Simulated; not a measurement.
# Pd3Tl3S6, r2SCAN with spin-orbit coupling: a self-consistent calculation at fixed positions

Program: an electronic-structure code (development build), plane waves with its own PAW datasets. The cell is a known structure type with other elements put in, then strained and with its atoms displaced. It was generated, and needn't be a real material.

## Input

Lengths are in Å, energies in eV and positions fractional. Keys for the starting density, mixing and convergence are left out.

```yaml
crystal:
  lattice:
    - [1.920948, 3.504503, 0.094902]
    - [-1.981503, 3.539465, 0.027696]
    - [0.314728, 0.331476, 17.942051]
  atoms:
    - { symbol: Pd, position: [0.007956, 0.002056, 0.001013] }
    - { symbol: Pd, position: [0.339424, 0.354813, 0.668911] }
    - { symbol: Pd, position: [0.708234, 0.655452, 0.321692] }
    - { symbol: Tl, position: [0.053075, 0.968035, 0.499264] }
    - { symbol: Tl, position: [0.34492, 0.305518, 0.167817] }
    - { symbol: Tl, position: [0.660416, 0.672415, 0.84332] }
    - { symbol: S, position: [0.028734, 0.98756, 0.255942] }
    - { symbol: S, position: [0.051392, 0.967995, 0.744519] }
    - { symbol: S, position: [0.329725, 0.321572, 0.921614] }
    - { symbol: S, position: [0.681168, 0.683254, 0.071405] }
    - { symbol: S, position: [0.344422, 0.345288, 0.414729] }
    - { symbol: S, position: [0.656421, 0.706013, 0.596788] }
kpoints:
  mp_grid: { grid: [5, 5, 1], shift: [0.5, 0.0, 0.0] }
magnetization:
  noncollinear: true
  spin_orbit: true
scf:
  occupations: { method: fermi_dirac }
hamiltonian:
  pseudopotentials: { kind: paw_fr }
  xc: r2scan
basis:
  ecutwfc: 500
```

## Result

- Free energy: -60647.0752 eV per cell, -5053.9229 eV per atom (its zero depends on the PAW datasets)
- Energy extrapolated to zero smearing: -60646.9380 eV per cell
- Valence electrons: 129
- k-points at the start of the run: 13
- Spin: spinor wavefunctions, with every site's spin moment under 0.01 μB

Electrons near each atom are the smooth valence density's integral over a sphere (radii in Å: Pd 1.40, Tl 1.40, S 1.32). The spheres may overlap, only waves up to 11 Å⁻¹ are summed, and the values aren't ionic charges.

| Atom | Electrons |
|---|---|
| Pd 1 | 17.07 |
| Pd 2 | 17.06 |
| Pd 3 | 17.03 |
| Tl 4 | 11.23 |
| Tl 5 | 11.24 |
| Tl 6 | 11.26 |
| S 7 | 5.27 |
| S 8 | 5.19 |
| S 9 | 5.27 |
| S 10 | 5.22 |
| S 11 | 5.20 |
| S 12 | 5.20 |

Long-wave Fourier components of the smooth valence density, as its integral over the cell times exp(-iG·r), in electrons:

| h k l | d, Å | Re | Im |
|---|---|---|---|
| 0 0 1 | 17.925 | 2.13 | -0.54 |
| 0 0 2 | 8.963 | -1.24 | -0.53 |
| 0 0 3 | 5.975 | 19.3 | 4.49 |
| 0 0 4 | 4.481 | 3.31 | 0.68 |
| 0 0 5 | 3.585 | -6.06 | -5.92 |
| 1 1 0 | 3.520 | -1.63 | 0.09 |
| 1 1 1 | 3.478 | -2.01 | 1.34 |
| 0 1 0 | 3.439 | 0.07 | 2.77 |
| 1 1 -1 | 3.430 | 12.6 | -6.23 |
| 0 1 -1 | 3.385 | 2.95 | -0.43 |
| 1 0 0 | 3.385 | 1.21 | -2.95 |
| 0 1 1 | 3.369 | 13.6 | -2.29 |
| 1 0 1 | 3.356 | 15.2 | -0.50 |
| 1 1 2 | 3.317 | 41.9 | -3.05 |

This state isn't known to be the ground state.
